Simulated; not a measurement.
# Eu, PBEsol: a self-consistent calculation at fixed positions

Program: an electronic-structure code (development build), plane waves with its own PAW datasets. The system is an isolated atom, molecule or cluster in a periodic box.

## Input

Lengths are in Å, energies in eV and positions fractional. Keys for the starting density, mixing and convergence are left out.

```yaml
crystal:
  lattice:
    - [10.30491, 0.0, 0.0]
    - [0.0, 8.847395, 0.0]
    - [0.0, 0.0, 10.958752]
  atoms:
    - { symbol: Eu, position: [0.575175, 0.556201, 0.145058] }
kpoints:
  mp_grid: { grid: [1, 1, 1], shift: [0.0, 0.0, 0.0] }
magnetization:
  spin_polarized: false
scf:
  occupations: { method: fermi_dirac }
  lower_state_search: "off"
hamiltonian:
  pseudopotentials: { kind: paw }
  xc: pbesol
basis:
  ecutwfc: 420
```

## Result

- Free energy: -8654.9513 eV per cell, -8654.9513 eV per atom (its zero depends on the PAW datasets)
- Energy extrapolated to zero smearing: -8654.4658 eV per cell
- Valence electrons: 17
- k-points at the start of the run: 1
- Spin: not polarised

Electrons near each atom are the smooth valence density's integral over a sphere (radii in Å: Eu 1.40). The spheres may overlap, only waves up to 11 Å⁻¹ are summed, and the values aren't ionic charges.

| Atom | Electrons |
|---|---|
| Eu 1 | 14.66 |

Long-wave Fourier components of the smooth valence density, as its integral over the cell times exp(-iG·r), in electrons:

| h k l | d, Å | Re | Im |
|---|---|---|---|
| 0 0 1 | 10.959 | 9.78 | -12.6 |
| 1 0 0 | 10.305 | -14.1 | 7.21 |
| 0 1 0 | 8.847 | -14.5 | 5.34 |
| 1 0 1 | 7.507 | -2.79 | 14.7 |
| 1 0 -1 | 7.507 | -13.6 | -6.37 |
| 0 1 1 | 6.884 | -4.42 | 14.0 |
| 0 1 -1 | 6.884 | -12.4 | -7.76 |
| 1 1 0 | 6.713 | 9.87 | -10.7 |
| 1 -1 0 | 6.713 | 14.5 | -1.73 |
| 1 1 1 | 5.724 | -2.29 | -13.7 |
| 1 1 -1 | 5.724 | 13.8 | 1.19 |
| 1 -1 1 | 5.724 | 7.14 | -11.9 |
| 1 -1 -1 | 5.724 | 9.74 | 9.88 |
| 0 0 2 | 5.479 | -3.41 | -13.3 |

This state isn't known to be the ground state.
